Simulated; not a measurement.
# HfF6Rb2, PBE: a self-consistent calculation at fixed positions

Program: an electronic-structure code (development build), plane waves with its own PAW datasets. The cell is strained, with displaced atoms. It was generated, and needn't be a real material.

## Input

Lengths are in Å, energies in eV and positions fractional. Keys for the starting density, mixing and convergence are left out.

```yaml
crystal:
  lattice:
    - [6.154452, -0.146934, -0.014482]
    - [-3.204475, 5.112376, 0.156961]
    - [-0.011368, 0.135706, 4.951812]
  atoms:
    - { symbol: Hf, position: [0.990064, 0.988551, 0.995063] }
    - { symbol: F, position: [0.171468, 0.830064, 0.212998] }
    - { symbol: F, position: [0.17201, 0.31257, 0.197537] }
    - { symbol: F, position: [0.661723, 0.821362, 0.220589] }
    - { symbol: F, position: [0.823338, 0.146675, 0.780089] }
    - { symbol: F, position: [0.327019, 0.15228, 0.790541] }
    - { symbol: F, position: [0.83826, 0.679729, 0.773212] }
    - { symbol: Rb, position: [0.343586, 0.689822, 0.684118] }
    - { symbol: Rb, position: [0.683078, 0.350005, 0.30204] }
kpoints:
  mp_grid: { grid: [4, 4, 4], shift: [0.0, 0.5, 0.5] }
magnetization:
  spin_polarized: false
scf:
  occupations: { method: fermi_dirac }
  lower_state_search: "off"
hamiltonian:
  pseudopotentials: { kind: paw }
  xc: pbe
basis:
  ecutwfc: 420
```

## Result

- Free energy: -27119.9317 eV per cell, -3013.3257 eV per atom (its zero depends on the PAW datasets)
- Energy extrapolated to zero smearing: -27119.9317 eV per cell
- Valence electrons: 86
- k-points at the start of the run: 32
- Spin: not polarised

Electrons near each atom are the smooth valence density's integral over a sphere (radii in Å: Hf 1.40, F 0.96, Rb 1.40). The spheres may overlap, only waves up to 11 Å⁻¹ are summed, and the values aren't ionic charges.

| Atom | Electrons |
|---|---|
| Hf 1 | 24.61 |
| F 2 | 6.72 |
| F 3 | 6.75 |
| F 4 | 6.74 |
| F 5 | 6.74 |
| F 6 | 6.74 |
| F 7 | 6.76 |
| Rb 8 | 7.47 |
| Rb 9 | 7.46 |

Long-wave Fourier components of the smooth valence density, as its integral over the cell times exp(-iG·r), in electrons:

| h k l | d, Å | Re | Im |
|---|---|---|---|
| 1 -1 0 | 5.364 | 22.7 | -0.91 |
| 1 0 0 | 5.135 | 21.5 | 1.50 |
| 0 1 0 | 5.029 | 23.8 | 3.29 |
| 0 0 1 | 4.946 | 25.6 | 0.69 |
| 1 -1 -1 | 3.696 | 21.9 | -0.26 |
| 0 1 1 | 3.631 | 23.4 | 2.75 |
| 1 0 1 | 3.611 | 20.1 | 0.49 |
| 1 -1 1 | 3.578 | 24.1 | -0.24 |
| 1 0 -1 | 3.515 | 24.0 | -0.85 |
| 0 1 -1 | 3.430 | 20.7 | -2.93 |
| 2 -1 0 | 3.074 | 14.8 | 0.17 |
| 1 -2 0 | 3.006 | 14.8 | 0.84 |
| 1 1 0 | 2.885 | 13.7 | 0.40 |
| 2 -2 0 | 2.682 | -0.59 | 0.90 |

This state isn't known to be the ground state.
